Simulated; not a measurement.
# Sm2Pd4Ga4, r2SCAN: a self-consistent calculation at fixed positions

Program: an electronic-structure code (development build), plane waves with its own PAW datasets. The cell is strained, with displaced atoms. It was generated, and needn't be a real material.

## Input

Lengths are in Å, energies in eV and positions fractional. Keys for the starting density, mixing and convergence are left out.

```yaml
crystal:
  lattice:
    - [-2.10124, 2.089376, 5.17734]
    - [4.10456, 0.038345, -0.055179]
    - [0.076691, 8.358348, 0.030713]
  atoms:
    - { symbol: Sm, position: [0.999712, 0.004382, 0.024973] }
    - { symbol: Sm, position: [0.024733, 0.05291, 0.481614] }
    - { symbol: Pd, position: [0.471376, 0.198682, 0.640147] }
    - { symbol: Pd, position: [0.478377, 0.235907, 0.128053] }
    - { symbol: Pd, position: [0.490309, 0.697564, 0.870139] }
    - { symbol: Pd, position: [0.507296, 0.698541, 0.394137] }
    - { symbol: Ga, position: [0.77166, 0.350327, 0.352259] }
    - { symbol: Ga, position: [0.754177, 0.316773, 0.810727] }
    - { symbol: Ga, position: [0.211866, 0.600133, 0.202018] }
    - { symbol: Ga, position: [0.210221, 0.569929, 0.684541] }
kpoints:
  mp_grid: { grid: [4, 5, 3], shift: [0.0, 0.5, 0.0] }
magnetization:
  spin_polarized: false
scf:
  occupations: { method: fermi_dirac }
  lower_state_search: standard
hamiltonian:
  pseudopotentials: { kind: paw }
  xc: r2scan
basis:
  ecutwfc: 500
```

## Result

- Free energy: -59616.5792 eV per cell, -5961.6579 eV per atom (its zero depends on the PAW datasets)
- Energy extrapolated to zero smearing: -59616.3730 eV per cell
- Valence electrons: 156
- k-points at the start of the run: 31
- Spin: not polarised

Electrons near each atom are the smooth valence density's integral over a sphere (radii in Å: Sm 1.40, Pd 1.40, Ga 1.40). The spheres may overlap, only waves up to 11 Å⁻¹ are summed, and the values aren't ionic charges.

| Atom | Electrons |
|---|---|
| Sm 1 | 13.68 |
| Sm 2 | 13.80 |
| Pd 3 | 17.60 |
| Pd 4 | 17.46 |
| Pd 5 | 17.48 |
| Pd 6 | 17.53 |
| Ga 7 | 12.64 |
| Ga 8 | 12.47 |
| Ga 9 | 12.55 |
| Ga 10 | 12.57 |

Long-wave Fourier components of the smooth valence density, as its integral over the cell times exp(-iG·r), in electrons:

| h k l | d, Å | Re | Im |
|---|---|---|---|
| 0 0 1 | 7.721 | -4.87 | -0.09 |
| 1 0 1 | 5.320 | -0.93 | -7.16 |
| 1 0 0 | 5.141 | -29.0 | -6.44 |
| 1 0 2 | 3.881 | -16.9 | 1.14 |
| 0 0 2 | 3.861 | -5.98 | 2.61 |
| 1 -1 0 | 3.846 | -4.47 | 6.75 |
| 0 1 0 | 3.776 | -10.4 | -11.7 |
| 1 0 -1 | 3.679 | -0.01 | 5.30 |
| 0 1 1 | 3.638 | 4.34 | 1.61 |
| 1 -1 1 | 3.617 | 0.50 | -8.20 |
| 1 -1 -1 | 3.292 | 4.30 | 1.93 |
| 0 1 -1 | 3.190 | 0.15 | 2.26 |
| 0 1 2 | 2.955 | 5.60 | -7.65 |
| 1 -1 2 | 2.901 | 5.55 | 2.40 |

This state isn't known to be the ground state.
